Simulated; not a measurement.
# CoF3Rb, PBE +U: a self-consistent calculation at fixed positions

Program: an electronic-structure code (development build), plane waves with its own PAW datasets. The cell is a known structure type with other elements put in, at an estimated volume. It was generated, and needn't be a real material.

## Input

Lengths are in Å, energies in eV and positions fractional. Keys for the starting density, mixing and convergence are left out.

```yaml
crystal:
  lattice:
    - [4.14511554, 0.0, 0.0]
    - [0.0, 4.14511554, 0.0]
    - [0.0, 0.0, 4.14511554]
  atoms:
    - { symbol: Co, position: [0.0, 0.0, 0.0], spin: 3.0 }
    - { symbol: F, position: [0.5, 0.0, 0.0] }
    - { symbol: F, position: [0.0, 0.5, 0.0] }
    - { symbol: F, position: [0.0, 0.0, 0.5] }
    - { symbol: Rb, position: [0.5, 0.5, 0.5] }
kpoints:
  mp_grid: { grid: [4, 4, 4], shift: [0.0, 0.0, 0.0] }
magnetization:
  spin_polarized: true
scf:
  occupations: { method: fermi_dirac }
hamiltonian:
  pseudopotentials: { kind: paw }
  xc: pbe
  hubbard:
    projectors: all-electron-ortho-atomic
    sites: [{ species: Co, l: d, u_eff: 2.93 }]
basis:
  ecutwfc: 420
```

## Result

- Free energy: -10820.6648 eV per cell, -2164.1330 eV per atom (its zero depends on the PAW datasets)
- Energy extrapolated to zero smearing: -10820.6648 eV per cell
- Valence electrons: 47
- k-points at the start of the run: 36 (the crystal's symmetry wasn't imposed)
- Spin: collinear
- Total spin moment of the cell: about 3.0 μB

Electrons near each atom are the smooth valence density's integral over a sphere (radii in Å: Co 1.39, F 0.96, Rb 1.40). The spheres may overlap, only waves up to 11 Å⁻¹ are summed, and the values aren't ionic charges. The spin moments are the program's own, from other spheres that don't overlap.

| Atom | Electrons | Spin moment, μB |
|---|---|---|
| Co 1 | 16.23 | 2.63 |
| F 2 | 6.72 | 0.06 |
| F 3 | 6.72 | 0.06 |
| F 4 | 6.72 | 0.06 |
| Rb 5 | 7.50 | 0.00 |

Eigenvalues of the Hubbard occupation matrices (spin up; spin down):

- Co 1 3d: 1.00 1.00 1.00 1.00 1.00; 0.04 0.09 0.09 1.00 1.00

Long-wave Fourier components of the smooth valence density, as its integral over the cell times exp(-iG·r), in electrons:

| h k l | d, Å | Re | Im |
|---|---|---|---|
| 0 0 1 | 4.145 | 14.5 | 0.00 |
| 0 1 0 | 4.145 | 14.5 | 0.00 |
| 1 0 0 | 4.145 | 14.5 | 0.00 |
| 0 1 1 | 2.931 | 10.9 | 0.00 |
| 0 1 -1 | 2.931 | 10.8 | 0.00 |
| 1 0 1 | 2.931 | 10.9 | 0.00 |
| 1 0 -1 | 2.931 | 10.8 | 0.00 |
| 1 1 0 | 2.931 | 10.9 | 0.00 |
| 1 -1 0 | 2.931 | 10.8 | 0.00 |
| 1 1 1 | 2.393 | -6.13 | 0.00 |
| 1 1 -1 | 2.393 | -6.17 | 0.00 |
| 1 -1 1 | 2.393 | -6.17 | 0.00 |
| 1 -1 -1 | 2.393 | -6.17 | 0.00 |
| 0 0 2 | 2.073 | 24.4 | 0.00 |

This state isn't known to be the ground state.
